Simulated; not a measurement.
# Sn4As8Zn4, a composed functional: a self-consistent calculation at fixed positions

Program: an electronic-structure code (development build), plane waves with its own PAW datasets. The cell is a slab in vacuum. It was generated, and needn't be a real material.

## Input

Lengths are in Å, energies in eV and positions fractional. Keys for the starting density, mixing and convergence are left out.

```yaml
crystal:
  lattice:
    - [7.427989, 0.0, 0.0]
    - [2.3763, -5.428351, 0.0]
    - [0.0, 0.0, 19.098677]
  atoms:
    - { symbol: Sn, position: [0.190302, 0.397375, 0.130259] }
    - { symbol: Sn, position: [0.613208, 0.229784, 0.399579] }
    - { symbol: Sn, position: [0.591758, 0.734806, 0.052151] }
    - { symbol: Sn, position: [0.019219, 0.495642, 0.33543] }
    - { symbol: As, position: [0.891329, 0.296999, 0.081249] }
    - { symbol: As, position: [0.330782, 0.093177, 0.36591] }
    - { symbol: As, position: [0.483988, 0.03222, 0.162988] }
    - { symbol: As, position: [0.926109, 0.801125, 0.440173] }
    - { symbol: As, position: [0.094615, 0.726052, 0.230441] }
    - { symbol: As, position: [0.542272, 0.54593, 0.509337] }
    - { symbol: As, position: [0.25947, 0.614362, 0.013636] }
    - { symbol: As, position: [0.717643, 0.380479, 0.30073] }
    - { symbol: Zn, position: [0.394636, 0.827634, 0.262296] }
    - { symbol: Zn, position: [0.840396, 0.62126, 0.540156] }
    - { symbol: Zn, position: [0.788268, 0.132108, 0.189253] }
    - { symbol: Zn, position: [0.22724, 0.957624, 0.473393] }
kpoints:
  mp_grid: { grid: [3, 4, 1], shift: [0.0, 0.0, 0.0] }
magnetization:
  spin_polarized: false
scf:
  occupations: { method: gaussian, width: 0.051 }
  lower_state_search: "off"
hamiltonian:
  pseudopotentials: { kind: paw }
  xc: { exchange: r2scan, correlation: pbe }
basis:
  ecutwfc: 500
```

## Result

- Free energy: -76361.3172 eV per cell, -4772.5823 eV per atom (its zero depends on the PAW datasets)
- Energy extrapolated to zero smearing: -76361.3156 eV per cell
- Valence electrons: 224
- k-points at the start of the run: 7
- Spin: not polarised

Electrons near each atom are the smooth valence density's integral over a sphere (radii in Å: Sn 1.40, As 1.40, Zn 1.40). The spheres may overlap, only waves up to 11 Å⁻¹ are summed, and the values aren't ionic charges.

| Atom | Electrons |
|---|---|
| Sn 1 | 12.27 |
| Sn 2 | 12.30 |
| Sn 3 | 12.04 |
| Sn 4 | 12.23 |
| As 5 | 13.94 |
| As 6 | 14.19 |
| As 7 | 14.24 |
| As 8 | 14.07 |
| As 9 | 14.11 |
| As 10 | 13.94 |
| As 11 | 13.71 |
| As 12 | 14.24 |
| Zn 13 | 11.15 |
| Zn 14 | 11.01 |
| Zn 15 | 11.14 |
| Zn 16 | 10.95 |

Long-wave Fourier components of the smooth valence density, as its integral over the cell times exp(-iG·r), in electrons:

| h k l | d, Å | Re | Im |
|---|---|---|---|
| 0 0 1 | 19.099 | -21.2 | -122 |
| 0 0 2 | 9.549 | 21.2 | -4.94 |
| 1 0 0 | 6.805 | -4.57 | 1.20 |
| 1 0 1 | 6.410 | -4.16 | -14.1 |
| 1 0 -1 | 6.410 | 2.68 | -14.0 |
| 0 0 3 | 6.366 | -13.5 | -27.4 |
| 1 0 2 | 5.542 | 0.52 | 3.74 |
| 1 0 -2 | 5.542 | -9.44 | 3.08 |
| 1 1 0 | 5.438 | 0.37 | -8.12 |
| 0 1 0 | 5.428 | -15.6 | 10.7 |
| 1 1 1 | 5.230 | 2.51 | 6.35 |
| 1 1 -1 | 5.230 | -1.72 | -0.52 |
| 0 1 1 | 5.221 | -16.7 | -14.6 |
| 0 1 -1 | 5.221 | 6.63 | -1.10 |

This state isn't known to be the ground state.
